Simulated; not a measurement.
# Si2Ba, r2SCAN: a self-consistent calculation at fixed positions

Program: an electronic-structure code (development build), plane waves with its own PAW datasets. The cell matches entry 1529990 of the Crystallography Open Database, at 0.992 times its volume per atom.

## Input

Lengths are in Å, energies in eV and positions fractional. Keys for the starting density, mixing and convergence are left out.

```yaml
crystal:
  lattice:
    - [2.189321, 3.792014, 0.0]
    - [-2.189321, 3.792014, 0.0]
    - [0.0, 0.0, 4.817504]
  atoms:
    - { symbol: Si, position: [0.3333, 0.3334, 0.5] }
    - { symbol: Si, position: [0.6666, 0.6667, 0.5] }
    - { symbol: Ba, position: [0.0, 0.0, 0.0] }
kpoints:
  mp_grid: { grid: [5, 5, 4], shift: [0.0, 0.0, 0.0] }
magnetization:
  spin_polarized: false
scf:
  occupations: { method: fermi_dirac }
  lower_state_search: "off"
hamiltonian:
  pseudopotentials: { kind: paw }
  xc: r2scan
basis:
  ecutwfc: 500
```

## Result

- Free energy: -7243.7220 eV per cell, -2414.5740 eV per atom (its zero depends on the PAW datasets)
- Energy extrapolated to zero smearing: -7243.6992 eV per cell
- Valence electrons: 18
- k-points at the start of the run: 27
- Spin: not polarised

Electrons near each atom are the smooth valence density's integral over a sphere (radii in Å: Si 1.40, Ba 1.40). The spheres may overlap, only waves up to 11 Å⁻¹ are summed, and the values aren't ionic charges.

| Atom | Electrons |
|---|---|
| Si 1 | 3.21 |
| Si 2 | 3.21 |
| Ba 3 | 7.40 |

Long-wave Fourier components of the smooth valence density, as the integral over the cell of the density times exp(-iG·r), in electrons:

| h k l | d, Å | Re | Im |
|---|---|---|---|
| 0 0 1 | 4.817 | 1.37 | 0.00 |
| 0 1 0 | 3.792 | 3.02 | 0.00 |
| 1 0 0 | 3.792 | 3.02 | 0.00 |
| 1 1 0 | 3.792 | 3.02 | 0.00 |
| 0 1 1 | 2.980 | 4.39 | 0.00 |
| 0 1 -1 | 2.980 | 4.39 | 0.00 |
| 1 0 1 | 2.980 | 4.39 | 0.00 |
| 1 0 -1 | 2.980 | 4.39 | 0.00 |
| 1 1 1 | 2.980 | 4.39 | 0.00 |
| 1 1 -1 | 2.980 | 4.39 | 0.00 |
| 0 0 2 | 2.409 | 2.54 | 0.00 |
| 1 -1 0 | 2.189 | 1.81 | 0.00 |
| 1 2 0 | 2.189 | 1.81 | 0.00 |
| 2 1 0 | 2.189 | 1.81 | 0.00 |

This state isn't known to be the ground state.
